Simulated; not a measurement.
# Ir4Nd2, r2SCAN +U: a self-consistent calculation at fixed positions

Program: an electronic-structure code (development build), plane waves with its own PAW datasets. The cell is strained, with displaced atoms. It was generated, and needn't be a real material.

## Input

Lengths are in Å, energies in eV and positions fractional. Keys for the starting density, mixing and convergence are left out.

```yaml
crystal:
  lattice:
    - [0.057111, 3.608332, 3.960505]
    - [3.814733, 0.034428, 3.983188]
    - [3.862126, 3.678408, -0.012965]
  atoms:
    - { symbol: Ir, position: [0.632392, 0.623507, 0.601791] }
    - { symbol: Ir, position: [0.105912, 0.61232, 0.628227] }
    - { symbol: Ir, position: [0.612117, 0.626262, 0.124473] }
    - { symbol: Ir, position: [0.627988, 0.136142, 0.628013] }
    - { symbol: Nd, position: [0.99685, 0.005989, 0.995031] }
    - { symbol: Nd, position: [0.24963, 0.24823, 0.281266] }
kpoints:
  mp_grid: { grid: [4, 4, 4], shift: [0.0, 0.0, 0.5] }
magnetization:
  spin_polarized: false
scf:
  occupations: { method: methfessel_paxton, width: 0.0158 }
hamiltonian:
  pseudopotentials: { kind: paw }
  xc: r2scan
  hubbard:
    projectors: all-electron-ortho-atomic
    sites:
      - { species: Ir, l: d, u_eff: 3.2 }
      - { species: Nd, l: f, u_eff: 2.85 }
basis:
  ecutwfc: 500
```

## Result

- Free energy: -62471.4070 eV per cell, -10411.9012 eV per atom (its zero depends on the PAW datasets)
- Energy extrapolated to zero smearing: -62471.4070 eV per cell
- Valence electrons: 96
- k-points at the start of the run: 32
- Spin: not polarised

Electrons near each atom are the smooth valence density's integral over a sphere (radii in Å: Ir 1.40, Nd 1.40). The spheres may overlap, only waves up to 11 Å⁻¹ are summed, and the values aren't ionic charges.

| Atom | Electrons |
|---|---|
| Ir 1 | 16.28 |
| Ir 2 | 16.26 |
| Ir 3 | 16.21 |
| Ir 4 | 16.26 |
| Nd 5 | 11.61 |
| Nd 6 | 11.64 |

Eigenvalues of the Hubbard occupation matrices (for one spin):

- Ir 1 5d: 0.74 0.75 0.82 0.86 0.88
- Ir 2 5d: 0.74 0.75 0.82 0.86 0.87
- Ir 3 5d: 0.74 0.75 0.82 0.87 0.89
- Ir 4 5d: 0.73 0.75 0.82 0.86 0.88
- Nd 5 4f: 0.01 0.01 0.01 0.02 0.02 0.58 0.98
- Nd 6 4f: 0.01 0.01 0.01 0.02 0.02 0.58 0.98

Long-wave Fourier components of the smooth valence density, as the integral over the cell of the density times exp(-iG·r), in electrons:

| h k l | d, Å | Re | Im |
|---|---|---|---|
| 0 0 1 | 4.437 | -12.0 | 8.64 |
| 1 1 1 | 4.416 | -6.93 | -9.45 |
| 0 1 0 | 4.358 | -10.5 | 7.41 |
| 1 0 0 | 4.324 | -8.22 | 10.3 |
| 1 1 0 | 3.978 | -0.93 | -0.55 |
| 0 1 1 | 3.809 | 3.90 | 1.63 |
| 1 0 1 | 3.625 | -1.31 | 1.93 |
| 1 2 1 | 2.755 | 11.2 | 2.39 |
| 1 0 -1 | 2.747 | 11.2 | -2.67 |
| 0 1 -1 | 2.692 | 10.8 | 1.01 |
| 2 1 1 | 2.667 | 11.0 | -3.73 |
| 1 1 2 | 2.663 | 10.6 | -4.48 |
| 1 -1 0 | 2.590 | 10.3 | -0.24 |
| 1 1 -1 | 2.379 | 18.4 | -13.3 |

A later search on this cell and these settings reached a lower state, so the state above isn't the ground state. Spin polarisation was switched off, and a magnetic state may lie much lower.
